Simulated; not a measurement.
# Hg4Cl16Pd2Rb4, a composed functional: a self-consistent calculation at fixed positions

Program: an electronic-structure code (development build), plane waves with its own PAW datasets. The cell is strained, with displaced atoms. It was generated, and needn't be a real material.

## Input

Lengths are in Å, energies in eV and positions fractional. Keys for the starting density, mixing and convergence are left out.

```yaml
crystal:
  lattice:
    - [5.738773, 10.356472, 0.11924]
    - [5.875535, -3.528695, 0.065337]
    - [-2.508639, -3.484089, -9.591605]
  atoms:
    - { symbol: Hg, position: [0.876058, 0.005393, 0.618135] }
    - { symbol: Hg, position: [0.377612, 0.502261, 0.602315] }
    - { symbol: Hg, position: [0.623472, 0.492828, 0.388208] }
    - { symbol: Hg, position: [0.140488, 0.999237, 0.404319] }
    - { symbol: Cl, position: [0.799613, 0.712028, 0.689831] }
    - { symbol: Cl, position: [0.308642, 0.222092, 0.698418] }
    - { symbol: Cl, position: [0.69623, 0.794489, 0.300248] }
    - { symbol: Cl, position: [0.193006, 0.296613, 0.309167] }
    - { symbol: Cl, position: [0.872854, 0.227332, 0.865526] }
    - { symbol: Cl, position: [0.370499, 0.755265, 0.858529] }
    - { symbol: Cl, position: [0.380234, 0.493246, 0.144538] }
    - { symbol: Cl, position: [0.883186, 0.983482, 0.13562] }
    - { symbol: Cl, position: [0.617721, 0.244883, 0.129941] }
    - { symbol: Cl, position: [0.122298, 0.726244, 0.133183] }
    - { symbol: Cl, position: [0.128511, 0.020052, 0.86862] }
    - { symbol: Cl, position: [0.61616, 0.531492, 0.846541] }
    - { symbol: Pd, position: [0.000651, 0.999015, 0.999445] }
    - { symbol: Pd, position: [0.499081, 0.477299, 0.001968] }
    - { symbol: Rb, position: [0.102495, 0.499525, 0.852707] }
    - { symbol: Rb, position: [0.615682, 0.989179, 0.838192] }
    - { symbol: Rb, position: [0.392173, 0.032746, 0.175927] }
    - { symbol: Rb, position: [0.884375, 0.520109, 0.166451] }
    - { symbol: Cl, position: [0.933184, 0.268872, 0.50135] }
    - { symbol: Cl, position: [0.410615, 0.781035, 0.496504] }
    - { symbol: Cl, position: [0.573405, 0.219024, 0.495699] }
    - { symbol: Cl, position: [0.064548, 0.734971, 0.507415] }
kpoints:
  mp_grid: { grid: [2, 3, 2], shift: [0.5, 0.5, 0.0] }
magnetization:
  spin_polarized: false
scf:
  occupations: { method: fermi_dirac }
  lower_state_search: "off"
hamiltonian:
  pseudopotentials: { kind: paw }
  xc: { exchange: rpbe, correlation: lda }
basis:
  ecutwfc: 420
```

## Result

- Free energy: -100672.3853 eV per cell, -3872.0148 eV per atom (its zero depends on the PAW datasets)
- Energy extrapolated to zero smearing: -100672.3813 eV per cell
- Valence electrons: 264
- k-points at the start of the run: 6
- Spin: not polarised

Electrons near each atom are the smooth valence density's integral over a sphere (radii in Å: Hg 1.40, Cl 1.28, Pd 1.40, Rb 1.40). The spheres may overlap, only waves up to 11 Å⁻¹ are summed, and the values aren't ionic charges.

| Atom | Electrons |
|---|---|
| Hg 1 | 18.42 |
| Hg 2 | 18.46 |
| Hg 3 | 18.40 |
| Hg 4 | 18.38 |
| Cl 5 | 6.20 |
| Cl 6 | 6.19 |
| Cl 7 | 6.16 |
| Cl 8 | 6.18 |
| Cl 9 | 6.28 |
| Cl 10 | 6.19 |
| Cl 11 | 6.22 |
| Cl 12 | 6.25 |
| Cl 13 | 6.30 |
| Cl 14 | 6.22 |
| Cl 15 | 6.23 |
| Cl 16 | 6.21 |
| Pd 17 | 17.20 |
| Pd 18 | 17.11 |
| Rb 19 | 7.46 |
| Rb 20 | 7.46 |
| Rb 21 | 7.46 |
| Rb 22 | 7.46 |
| Cl 23 | 6.19 |
| Cl 24 | 6.24 |
| Cl 25 | 6.21 |
| Cl 26 | 6.18 |

Long-wave Fourier components of the smooth valence density, as its integral over the cell times exp(-iG·r), in electrons:

| h k l | d, Å | Re | Im |
|---|---|---|---|
| 1 0 0 | 10.756 | -1.40 | -1.60 |
| 0 0 1 | 9.543 | -9.09 | 0.65 |
| 1 0 -1 | 9.325 | 3.45 | -0.34 |
| 0 1 0 | 6.836 | 1.11 | -2.51 |
| 1 0 1 | 6.003 | 0.62 | 5.31 |
| 1 -1 0 | 5.926 | 67.1 | -3.32 |
| 2 0 -1 | 5.841 | 62.0 | -2.28 |
| 0 1 -1 | 5.730 | 1.07 | -4.99 |
| 1 1 0 | 5.625 | 72.0 | 4.12 |
| 1 1 -1 | 5.543 | 20.6 | 2.11 |
| 1 -1 -1 | 5.484 | 29.2 | -1.66 |
| 0 1 1 | 5.399 | -1.65 | 2.63 |
| 2 0 0 | 5.378 | 31.2 | 1.03 |
| 1 0 -2 | 5.247 | 1.03 | -4.25 |

This state isn't known to be the ground state.
